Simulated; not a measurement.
# Ba2F2Zn2Sb2, PBE: a self-consistent calculation at fixed positions

Program: an electronic-structure code (development build), plane waves with its own PAW datasets. The cell is disordered. It was generated, and needn't be a real material.

## Input

Lengths are in Å, energies in eV and positions fractional. Keys for the starting density, mixing and convergence are left out.

```yaml
crystal:
  lattice:
    - [5.734516, -0.155878, -0.027058]
    - [-0.565008, 6.251415, -0.602216]
    - [0.278257, -0.168813, 5.900513]
  atoms:
    - { symbol: Ba, position: [0.284595, 0.879235, 0.507378] }
    - { symbol: Ba, position: [0.871801, 0.687487, 0.000985] }
    - { symbol: F, position: [0.037802, 0.214471, 0.749875] }
    - { symbol: F, position: [0.755864, 0.939215, 0.661643] }
    - { symbol: Zn, position: [0.709336, 0.169543, 0.983089] }
    - { symbol: Zn, position: [0.867891, 0.169728, 0.403726] }
    - { symbol: Sb, position: [0.51479, 0.420274, 0.585651] }
    - { symbol: Sb, position: [0.281597, 0.344284, 0.066209] }
kpoints:
  mp_grid: { grid: [3, 3, 3], shift: [0.5, 0.0, 0.0] }
magnetization:
  spin_polarized: false
scf:
  occupations: { method: fermi_dirac }
  lower_state_search: "off"
hamiltonian:
  pseudopotentials: { kind: paw }
  xc: pbe
basis:
  ecutwfc: 420
```

## Result

- Free energy: -33125.2024 eV per cell, -4140.6503 eV per atom (its zero depends on the PAW datasets)
- Energy extrapolated to zero smearing: -33125.1417 eV per cell
- Valence electrons: 88
- k-points at the start of the run: 14
- Spin: not polarised

Electrons near each atom are the smooth valence density's integral over a sphere (radii in Å: Ba 1.40, F 0.96, Zn 1.40, Sb 1.40). The spheres may overlap, only waves up to 11 Å⁻¹ are summed, and the values aren't ionic charges.

| Atom | Electrons |
|---|---|
| Ba 1 | 7.35 |
| Ba 2 | 7.38 |
| F 3 | 6.67 |
| F 4 | 6.67 |
| Zn 5 | 11.06 |
| Zn 6 | 11.05 |
| Sb 7 | 13.11 |
| Sb 8 | 12.98 |

Long-wave Fourier components of the smooth valence density, as its integral over the cell times exp(-iG·r), in electrons:

| h k l | d, Å | Re | Im |
|---|---|---|---|
| 0 1 0 | 6.215 | 1.93 | -28.3 |
| 0 0 1 | 5.859 | -1.03 | 8.86 |
| 1 0 0 | 5.696 | -0.83 | 10.3 |
| 0 1 -1 | 4.554 | -4.68 | -6.99 |
| 1 -1 0 | 4.454 | 10.3 | 12.8 |
| 1 0 1 | 4.144 | -0.92 | -4.25 |
| 1 0 -1 | 4.026 | 9.60 | 1.06 |
| 0 1 1 | 4.022 | -6.33 | -3.48 |
| 1 1 0 | 3.983 | 14.3 | 13.5 |
| 1 -1 1 | 3.752 | -1.17 | 5.05 |
| 1 1 -1 | 3.389 | -20.0 | 11.8 |
| 1 -1 -1 | 3.370 | -0.58 | -6.64 |
| 1 1 1 | 3.207 | -18.1 | 13.6 |
| 0 2 0 | 3.107 | -10.8 | 3.86 |

This state isn't known to be the ground state.
